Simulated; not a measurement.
# O3NiEr, a composed functional: a self-consistent calculation at fixed positions

Program: an electronic-structure code (development build), plane waves with its own PAW datasets. The cell is a known structure type with other elements put in, at an estimated volume. It was generated, and needn't be a real material.

## Input

Lengths are in Å, energies in eV and positions fractional. Keys for the starting density, mixing and convergence are left out.

```yaml
crystal:
  lattice:
    - [3.729185, 0.0, 0.0]
    - [0.0, 3.729185, 0.0]
    - [0.0, 0.0, 3.729185]
  atoms:
    - { symbol: O, position: [0.5, 0.5, 0.0] }
    - { symbol: O, position: [0.0, 0.5, 0.5] }
    - { symbol: O, position: [0.5, 0.0, 0.5] }
    - { symbol: Ni, position: [0.5, 0.5, 0.5], spin: 2.0 }
    - { symbol: Er, position: [0.0, 0.0, 0.0], spin: -3.0 }
kpoints:
  mp_grid: { grid: [5, 5, 5], shift: [0, 0, 0] }
magnetization:
  spin_polarized: true
scf:
  occupations: { method: cold, width: 0.1114 }
hamiltonian:
  pseudopotentials: { kind: paw }
  xc:
    exchange: pbe
    correlation: pbe
    exx: { coeff: 0.408, omega: 0.319 }
basis:
  ecutwfc: 420
```

## Result

- Free energy: -19629.2677 eV per cell, -3925.8535 eV per atom (its zero depends on the PAW datasets)
- Energy extrapolated to zero smearing: -19629.2684 eV per cell
- Valence electrons: 58
- k-points at the start of the run: 10
- Spin: collinear
- Total spin moment of the cell: about -2.0 μB

Electrons near each atom are the smooth valence density's integral over a sphere (radii in Å: O 0.95, Ni 1.38, Er 1.40). The spheres may overlap, only waves up to 11 Å⁻¹ are summed, and the values aren't ionic charges. The spin moments are the program's own, from other spheres that don't overlap.

| Atom | Electrons | Spin moment, μB |
|---|---|---|
| O 1 | 5.80 | -0.09 |
| O 2 | 5.80 | -0.09 |
| O 3 | 5.80 | -0.09 |
| Ni 4 | 19.25 | 1.23 |
| Er 5 | 19.53 | -3.00 |

Long-wave Fourier components of the smooth valence density, as the integral over the cell of the density times exp(-iG·r), in electrons:

| h k l | d, Å | Re | Im |
|---|---|---|---|
| 0 0 1 | 3.729 | -3.56 | 0.00 |
| 0 1 0 | 3.729 | -3.56 | 0.00 |
| 1 0 0 | 3.729 | -3.56 | 0.00 |
| 0 1 1 | 2.637 | 21.4 | 0.00 |
| 0 1 -1 | 2.637 | 21.4 | 0.00 |
| 1 0 1 | 2.637 | 21.4 | 0.00 |
| 1 0 -1 | 2.637 | 21.4 | 0.00 |
| 1 1 0 | 2.637 | 21.4 | 0.00 |
| 1 -1 0 | 2.637 | 21.4 | 0.00 |
| 1 1 1 | 2.153 | 9.98 | 0.00 |
| 1 1 -1 | 2.153 | 9.98 | 0.00 |
| 1 -1 1 | 2.153 | 9.98 | 0.00 |
| 1 -1 -1 | 2.153 | 9.98 | 0.00 |
| 0 0 2 | 1.865 | 27.3 | 0.00 |

This state isn't known to be the ground state. A hybrid can settle in a wrong state on a partly filled d or f shell, so these values are doubtful.
